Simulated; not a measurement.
# Au2Cd6Rb2, PBE with spin-orbit coupling: a self-consistent calculation at fixed positions

Program: an electronic-structure code (development build), plane waves with its own PAW datasets. The cell is a known structure type with other elements put in, at an estimated volume. It was generated, and needn't be a real material.

## Input

Lengths are in Å, energies in eV and positions fractional. Keys for the starting density, mixing and convergence are left out.

```yaml
crystal:
  lattice:
    - [0.0, 7.291355, 0.0]
    - [7.291355, 0.0, 0.0]
    - [3.645678, 3.645678, -5.313042]
  atoms:
    - { symbol: Au, position: [0.0, 0.0, 0.0] }
    - { symbol: Au, position: [0.5, 0.5, 0.0] }
    - { symbol: Cd, position: [0.222, 0.222, 0.0] }
    - { symbol: Cd, position: [0.222, 0.778, 0.0] }
    - { symbol: Cd, position: [0.778, 0.778, 0.0] }
    - { symbol: Cd, position: [0.778, 0.222, 0.0] }
    - { symbol: Cd, position: [0.7122, 0.7122, 0.5756] }
    - { symbol: Cd, position: [0.2878, 0.2878, 0.4244] }
    - { symbol: Rb, position: [0.75, 0.25, 0.5] }
    - { symbol: Rb, position: [0.25, 0.75, 0.5] }
kpoints:
  mp_grid: { grid: [3, 3, 4], shift: [0.5, 0.5, 0.5] }
magnetization:
  noncollinear: true
  spin_orbit: true
scf:
  occupations: { method: cold, width: 0.1314 }
hamiltonian:
  pseudopotentials: { kind: paw_fr }
  xc: pbe
basis:
  ecutwfc: 420
```

## Result

- Free energy: -82447.6790 eV per cell, -8244.7679 eV per atom (its zero depends on the PAW datasets)
- Energy extrapolated to zero smearing: -82447.6767 eV per cell
- Valence electrons: 176
- k-points at the start of the run: 12
- Spin: spinor wavefunctions, with every site's spin moment under 0.01 μB

Electrons near each atom are the smooth valence density's integral over a sphere (radii in Å: Au 1.40, Cd 1.40, Rb 1.40). The spheres may overlap, only waves up to 11 Å⁻¹ are summed, and the values aren't ionic charges.

| Atom | Electrons |
|---|---|
| Au 1 | 18.64 |
| Au 2 | 18.28 |
| Cd 3 | 18.97 |
| Cd 4 | 18.97 |
| Cd 5 | 18.97 |
| Cd 6 | 18.97 |
| Cd 7 | 18.98 |
| Cd 8 | 18.98 |
| Rb 9 | 7.47 |
| Rb 10 | 7.47 |

Long-wave Fourier components of the smooth valence density, as its integral over the cell times exp(-iG·r), in electrons:

| h k l | d, Å | Re | Im |
|---|---|---|---|
| 0 1 0 | 6.012 | 4.07 | 0.00 |
| 0 1 1 | 6.012 | 4.08 | 0.00 |
| 1 0 0 | 6.012 | 4.07 | 0.00 |
| 1 0 1 | 6.012 | 4.08 | 0.00 |
| 0 0 1 | 5.313 | 57.7 | 0.00 |
| 1 -1 0 | 5.156 | 55.5 | 0.00 |
| 1 1 1 | 5.156 | 55.5 | 0.00 |
| 1 1 0 | 3.700 | 12.7 | 0.00 |
| 1 -1 1 | 3.700 | 12.7 | 0.00 |
| 1 -1 -1 | 3.700 | 12.7 | 0.00 |
| 1 1 2 | 3.700 | 12.7 | 0.00 |
| 0 2 1 | 3.646 | 11.0 | 0.00 |
| 2 0 1 | 3.646 | 11.0 | 0.00 |
| 0 1 -1 | 3.186 | 28.0 | 0.00 |

This state isn't known to be the ground state.
